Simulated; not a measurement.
# CB2TbNi2, r2SCAN +U: a self-consistent calculation at fixed positions

Program: an electronic-structure code (development build), plane waves with its own PAW datasets. The cell matches entry 1521228 of the Crystallography Open Database, at 1.033 times its volume per atom.

## Input

Lengths are in Å, energies in eV and positions fractional. Keys for the starting density, mixing and convergence are left out.

```yaml
crystal:
  lattice:
    - [-1.79309789, 1.79309789, 5.28109573]
    - [1.79309789, -1.79309789, 5.28109573]
    - [1.79309789, 1.79309789, -5.28109573]
  atoms:
    - { symbol: C, position: [0.0, 0.0, 0.0], spin: 0.0 }
    - { symbol: B, position: [0.1425, 0.1425, 0.0], spin: 0.0 }
    - { symbol: B, position: [0.8575, 0.8575, 0.0], spin: 0.0 }
    - { symbol: Tb, position: [0.5, 0.5, 0.0], spin: 6.0 }
    - { symbol: Ni, position: [0.75, 0.25, 0.5], spin: -2.0 }
    - { symbol: Ni, position: [0.25, 0.75, 0.5], spin: 2.0 }
kpoints:
  mp_grid: { grid: [5, 5, 7], shift: [0.0, 0.0, 0.0] }
magnetization:
  spin_polarized: true
scf:
  occupations: { method: tetrahedron }
hamiltonian:
  pseudopotentials: { kind: paw }
  xc: r2scan
  hubbard:
    projectors: all-electron-ortho-atomic
    sites:
      - { species: Ni, l: d, u_eff: 5.47 }
      - { species: Tb, l: f, u_eff: 2.01 }
basis:
  ecutwfc: 500
```

## Result

- Free energy: -22209.9214 eV per cell, -3701.6536 eV per atom (its zero depends on the PAW datasets)
- Valence electrons: 65
- k-points at the start of the run: 88 (the crystal's symmetry wasn't imposed)
- Spin: collinear
- Total spin moment of the cell: about 6.0 μB

Electrons near each atom are the smooth valence density's integral over a sphere (radii in Å: C 1.06, B 1.15, Tb 1.40, Ni 1.38). The spheres may overlap, only waves up to 11 Å⁻¹ are summed, and the values aren't ionic charges. The spin moments are the program's own, from other spheres that don't overlap.

| Atom | Electrons | Spin moment, μB |
|---|---|---|
| C 1 | 4.21 | -0.02 |
| B 2 | 3.33 | -0.01 |
| B 3 | 3.33 | -0.01 |
| Tb 4 | 16.85 | 5.98 |
| Ni 5 | 18.07 | -0.92 |
| Ni 6 | 18.07 | 0.91 |

Long-wave Fourier components of the smooth valence density, as its integral over the cell times exp(-iG·r), in electrons:

| h k l | d, Å | Re | Im |
|---|---|---|---|
| 1 1 -1 | 5.281 | -14.6 | 0.00 |
| 0 1 0 | 3.396 | -7.77 | 0.00 |
| 0 1 -1 | 3.396 | -7.76 | 0.00 |
| 1 0 0 | 3.396 | -7.77 | 0.00 |
| 1 0 -1 | 3.396 | -7.77 | 0.00 |
| 2 2 -2 | 2.640 | 35.8 | 0.00 |
| 0 0 1 | 2.536 | -11.0 | 0.00 |
| 1 -1 0 | 2.536 | -11.0 | 0.00 |
| 1 2 -2 | 2.512 | -9.69 | 0.00 |
| 1 2 -1 | 2.512 | -9.69 | 0.00 |
| 2 1 -2 | 2.512 | -9.69 | 0.00 |
| 2 1 -1 | 2.512 | -9.69 | 0.00 |
| 0 2 -1 | 2.286 | 33.5 | 0.00 |
| 1 1 0 | 2.286 | 33.5 | 0.00 |

A later search on this cell and these settings reached a lower state, so the state above isn't the ground state. An open f shell has many self-consistent states, and a run often ends in a higher one.
